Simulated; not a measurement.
# SrTiO3, PBE: a self-consistent calculation at fixed positions

Program: an electronic-structure code (development build), plane waves with its own PAW datasets. The cell is strained, with displaced atoms. It was generated, and needn't be a real material.

## Input

Lengths are in Å, energies in eV and positions fractional. Keys for the starting density, mixing and convergence are left out.

```yaml
crystal:
  lattice:
    - [3.967503, 0.023989, 0.022245]
    - [0.023989, 4.068597, 0.001386]
    - [0.022245, 0.001386, 4.009932]
  atoms:
    - { symbol: Sr, position: [0.474476, 0.401433, 0.499087] }
    - { symbol: Ti, position: [0.021525, 0.027459, 0.989314] }
    - { symbol: O, position: [0.548498, 0.05963, 0.968416] }
    - { symbol: O, position: [0.979743, 0.510847, 0.033091] }
    - { symbol: O, position: [0.004826, 0.016529, 0.53456] }
kpoints:
  mp_grid: { grid: [5, 5, 5], shift: [0.0, 0.0, 0.0] }
magnetization:
  spin_polarized: false
scf:
  occupations: { method: fermi_dirac }
  lower_state_search: "off"
hamiltonian:
  pseudopotentials: { kind: paw }
  xc: pbe
basis:
  ecutwfc: 420
```

## Result

- Free energy: -7753.4905 eV per cell, -1550.6981 eV per atom (its zero depends on the PAW datasets)
- Energy extrapolated to zero smearing: -7753.4905 eV per cell
- Valence electrons: 40
- k-points at the start of the run: 63
- Spin: not polarised

Electrons near each atom are the smooth valence density's integral over a sphere (radii in Å: Sr 1.40, Ti 1.40, O 0.95). The spheres may overlap, only waves up to 11 Å⁻¹ are summed, and the values aren't ionic charges.

| Atom | Electrons |
|---|---|
| Sr 1 | 8.14 |
| Ti 2 | 11.86 |
| O 3 | 5.74 |
| O 4 | 5.66 |
| O 5 | 5.73 |

Long-wave Fourier components of the smooth valence density, as its integral over the cell times exp(-iG·r), in electrons:

| h k l | d, Å | Re | Im |
|---|---|---|---|
| 0 1 0 | 4.068 | 8.28 | -7.28 |
| 0 0 1 | 4.010 | 7.57 | 1.64 |
| 1 0 0 | 3.967 | 7.84 | -0.06 |
| 1 1 0 | 2.857 | 6.21 | 2.94 |
| 0 1 1 | 2.857 | 6.35 | 3.70 |
| 0 1 -1 | 2.855 | 5.25 | -2.64 |
| 1 0 1 | 2.836 | 6.87 | 1.48 |
| 1 -1 0 | 2.824 | 6.42 | -2.49 |
| 1 0 -1 | 2.804 | 6.87 | 2.00 |
| 1 1 1 | 2.336 | -7.06 | -0.11 |
| 1 1 -1 | 2.318 | -6.49 | -2.77 |
| 1 -1 1 | 2.317 | -7.97 | 1.63 |
| 1 -1 -1 | 2.300 | -7.56 | -0.74 |
| 0 2 0 | 2.034 | 13.8 | -2.58 |

This state isn't known to be the ground state.
